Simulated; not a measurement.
# As4Sn8, PBE: a self-consistent calculation at fixed positions

Program: an electronic-structure code (development build), plane waves with its own PAW datasets. The cell is a known structure type with other elements put in, at an estimated volume. It was generated, and needn't be a real material.

## Input

Lengths are in Å, energies in eV and positions fractional. Keys for the starting density, mixing and convergence are left out.

```yaml
crystal:
  lattice:
    - [0.0, 5.622961, 0.0]
    - [0.0, -2.811481, 9.54772]
    - [4.899461, 2.811481, 0.0]
  atoms:
    - { symbol: As, position: [0.87296, 0.74592, 0.0] }
    - { symbol: As, position: [0.12704, 0.25408, 0.0] }
    - { symbol: As, position: [0.37704, 0.75408, 0.5] }
    - { symbol: As, position: [0.12296, 0.24592, 0.5] }
    - { symbol: Sn, position: [0.58141, 0.16282, 0.0] }
    - { symbol: Sn, position: [0.41859, 0.83718, 0.0] }
    - { symbol: Sn, position: [0.66859, 0.33718, 0.5] }
    - { symbol: Sn, position: [0.83141, 0.66282, 0.5] }
    - { symbol: Sn, position: [0.83537, 0.0, 0.32926] }
    - { symbol: Sn, position: [0.16463, 0.0, 0.67074] }
    - { symbol: Sn, position: [0.41463, 0.5, 0.17074] }
    - { symbol: Sn, position: [0.08537, 0.5, 0.82926] }
kpoints:
  mp_grid: { grid: [4, 2, 4], shift: [0.0, 0.0, 0.5] }
magnetization:
  spin_polarized: false
scf:
  occupations: { method: fermi_dirac }
  lower_state_search: "off"
hamiltonian:
  pseudopotentials: { kind: paw }
  xc: pbe
basis:
  ecutwfc: 420
```

## Result

- Free energy: -67614.3543 eV per cell, -5634.5295 eV per atom (its zero depends on the PAW datasets)
- Energy extrapolated to zero smearing: -67614.2247 eV per cell
- Valence electrons: 172
- k-points at the start of the run: 12
- Spin: not polarised

Electrons near each atom are the smooth valence density's integral over a sphere (radii in Å: As 1.40, Sn 1.40). The spheres may overlap, only waves up to 11 Å⁻¹ are summed, and the values aren't ionic charges.

| Atom | Electrons |
|---|---|
| As 1 | 14.11 |
| As 2 | 14.11 |
| As 3 | 14.11 |
| As 4 | 14.11 |
| Sn 5 | 12.19 |
| Sn 6 | 12.19 |
| Sn 7 | 12.19 |
| Sn 8 | 12.19 |
| Sn 9 | 12.21 |
| Sn 10 | 12.21 |
| Sn 11 | 12.21 |
| Sn 12 | 12.21 |

Long-wave Fourier components of the smooth valence density, as its integral over the cell times exp(-iG·r), in electrons:

| h k l | d, Å | Re | Im |
|---|---|---|---|
| 0 2 0 | 4.774 | -26.4 | 0.00 |
| 1 -1 0 | 4.725 | 9.61 | 9.61 |
| 1 0 0 | 4.725 | 9.61 | -9.61 |
| 1 0 1 | 4.725 | 9.61 | 9.61 |
| 1 -1 1 | 4.725 | 9.61 | -9.61 |
| 0 1 1 | 4.359 | 0.54 | 0.00 |
| 0 1 -1 | 4.359 | 0.54 | 0.00 |
| 1 1 0 | 3.871 | -7.68 | -7.68 |
| 1 -2 0 | 3.871 | -7.68 | 7.68 |
| 1 1 1 | 3.871 | -7.68 | 7.68 |
| 1 -2 1 | 3.871 | -7.68 | -7.68 |
| 1 2 0 | 3.007 | 8.59 | -8.59 |
| 1 2 1 | 3.007 | 8.59 | 8.59 |
| 1 -3 0 | 3.007 | 8.58 | 8.58 |

This state isn't known to be the ground state.
